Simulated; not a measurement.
# Tl4Zr2Se6, r2SCAN: a self-consistent calculation at fixed positions

Program: an electronic-structure code (development build), plane waves with its own PAW datasets. The cell is a known structure type with other elements put in, then strained and with its atoms displaced. It was generated, and needn't be a real material.

## Input

Lengths are in Å, energies in eV and positions fractional. Keys for the starting density, mixing and convergence are left out.

```yaml
crystal:
  lattice:
    - [7.861576, -0.054013, -0.027389]
    - [-0.025691, 3.765331, 0.002734]
    - [-1.363046, 0.016522, 10.221953]
  atoms:
    - { symbol: Tl, position: [0.075746, 0.249463, 0.664677] }
    - { symbol: Tl, position: [0.951315, 0.756699, 0.347989] }
    - { symbol: Tl, position: [0.72993, 0.26261, 0.993723] }
    - { symbol: Tl, position: [0.255708, 0.761564, 0.000441] }
    - { symbol: Zr, position: [0.420959, 0.225823, 0.338049] }
    - { symbol: Zr, position: [0.598641, 0.77212, 0.661171] }
    - { symbol: Se, position: [0.124977, 0.25378, 0.183147] }
    - { symbol: Se, position: [0.868323, 0.749433, 0.820069] }
    - { symbol: Se, position: [0.467407, 0.254464, 0.782564] }
    - { symbol: Se, position: [0.540054, 0.77976, 0.214825] }
    - { symbol: Se, position: [0.67762, 0.255169, 0.513971] }
    - { symbol: Se, position: [0.319654, 0.763936, 0.485941] }
kpoints:
  mp_grid: { grid: [3, 5, 2], shift: [0.5, 0.5, 0.5] }
magnetization:
  spin_polarized: false
scf:
  occupations: { method: methfessel_paxton, width: 0.0566 }
  lower_state_search: "off"
hamiltonian:
  pseudopotentials: { kind: paw }
  xc: r2scan
basis:
  ecutwfc: 500
```

## Result

- Free energy: -87103.8509 eV per cell, -7258.6542 eV per atom (its zero depends on the PAW datasets)
- Energy extrapolated to zero smearing: -87103.8509 eV per cell
- Valence electrons: 172
- k-points at the start of the run: 15
- Spin: not polarised

Electrons near each atom are the smooth valence density's integral over a sphere (radii in Å: Tl 1.40, Zr 1.40, Se 1.40). The spheres may overlap, only waves up to 11 Å⁻¹ are summed, and the values aren't ionic charges.

| Atom | Electrons |
|---|---|
| Tl 1 | 11.19 |
| Tl 2 | 11.21 |
| Tl 3 | 11.26 |
| Tl 4 | 11.23 |
| Zr 5 | 10.25 |
| Zr 6 | 10.27 |
| Se 7 | 15.14 |
| Se 8 | 15.19 |
| Se 9 | 15.28 |
| Se 10 | 15.30 |
| Se 11 | 15.41 |
| Se 12 | 15.34 |

Long-wave Fourier components of the smooth valence density, as its integral over the cell times exp(-iG·r), in electrons:

| h k l | d, Å | Re | Im |
|---|---|---|---|
| 0 0 1 | 10.217 | -11.9 | 0.84 |
| 1 0 0 | 7.788 | -19.7 | 0.21 |
| 1 0 -1 | 6.644 | 28.5 | 1.06 |
| 1 0 1 | 5.825 | -6.17 | 0.30 |
| 0 0 2 | 5.109 | -12.0 | 1.32 |
| 1 0 -2 | 4.565 | 5.27 | -0.76 |
| 1 0 2 | 4.029 | -8.93 | 0.90 |
| 2 0 0 | 3.894 | 7.30 | -5.76 |
| 2 0 -1 | 3.815 | 3.56 | 3.32 |
| 0 1 0 | 3.765 | 4.83 | -0.24 |
| 0 1 1 | 3.534 | 4.03 | -2.97 |
| 0 1 -1 | 3.531 | -7.47 | 2.64 |
| 2 0 1 | 3.485 | -16.6 | -3.47 |
| 1 -1 0 | 3.408 | -5.20 | -3.34 |

This state isn't known to be the ground state.
